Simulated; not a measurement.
# Pt4Ge4, r2SCAN: a self-consistent calculation at fixed positions

Program: an electronic-structure code (development build), plane waves with its own PAW datasets. The cell is a known structure type with other elements put in, at an estimated volume. It was generated, and needn't be a real material.

## Input

Lengths are in Å, energies in eV and positions fractional. Keys for the starting density, mixing and convergence are left out.

```yaml
crystal:
  lattice:
    - [6.147721, 0.0, 0.0]
    - [0.0, 5.692804, 0.0]
    - [0.0, 0.0, 3.626637]
  atoms:
    - { symbol: Pt, position: [0.19, 0.005, 0.25] }
    - { symbol: Pt, position: [0.81, 0.995, 0.75] }
    - { symbol: Pt, position: [0.69, 0.495, 0.75] }
    - { symbol: Pt, position: [0.31, 0.505, 0.25] }
    - { symbol: Ge, position: [0.583, 0.188, 0.25] }
    - { symbol: Ge, position: [0.417, 0.812, 0.75] }
    - { symbol: Ge, position: [0.083, 0.312, 0.75] }
    - { symbol: Ge, position: [0.917, 0.688, 0.25] }
kpoints:
  mp_grid: { grid: [3, 3, 5], shift: [0.5, 0.0, 0.5] }
magnetization:
  spin_polarized: false
scf:
  occupations: { method: methfessel_paxton, width: 0.1377 }
  lower_state_search: "off"
hamiltonian:
  pseudopotentials: { kind: paw }
  xc: r2scan
basis:
  ecutwfc: 500
```

## Result

- Free energy: -67362.3653 eV per cell, -8420.2957 eV per atom (its zero depends on the PAW datasets)
- Energy extrapolated to zero smearing: -67362.3673 eV per cell
- Valence electrons: 128
- k-points at the start of the run: 12
- Spin: not polarised

Electrons near each atom are the smooth valence density's integral over a sphere (radii in Å: Pt 1.40, Ge 1.40). The spheres may overlap, only waves up to 11 Å⁻¹ are summed, and the values aren't ionic charges.

| Atom | Electrons |
|---|---|
| Pt 1 | 17.29 |
| Pt 2 | 17.29 |
| Pt 3 | 17.29 |
| Pt 4 | 17.29 |
| Ge 5 | 13.26 |
| Ge 6 | 13.26 |
| Ge 7 | 13.26 |
| Ge 8 | 13.26 |

Long-wave Fourier components of the smooth valence density, as its integral over the cell times exp(-iG·r), in electrons:

| h k l | d, Å | Re | Im |
|---|---|---|---|
| 1 1 0 | 4.177 | 5.36 | 0.00 |
| 1 -1 0 | 4.177 | 5.36 | 0.00 |
| 1 0 1 | 3.124 | -22.3 | 0.00 |
| 1 0 -1 | 3.124 | 22.3 | 0.00 |
| 2 0 0 | 3.074 | -12.8 | 0.00 |
| 0 2 0 | 2.846 | 14.7 | 0.00 |
| 1 1 1 | 2.739 | 28.8 | 0.00 |
| 1 1 -1 | 2.739 | -28.8 | 0.00 |
| 1 -1 1 | 2.739 | -28.8 | 0.00 |
| 1 -1 -1 | 2.739 | 28.8 | 0.00 |
| 2 1 0 | 2.705 | -29.8 | 0.00 |
| 2 -1 0 | 2.705 | 29.8 | 0.00 |
| 1 2 0 | 2.583 | 10.2 | 0.00 |
| 1 -2 0 | 2.583 | -10.2 | 0.00 |

This state isn't known to be the ground state.
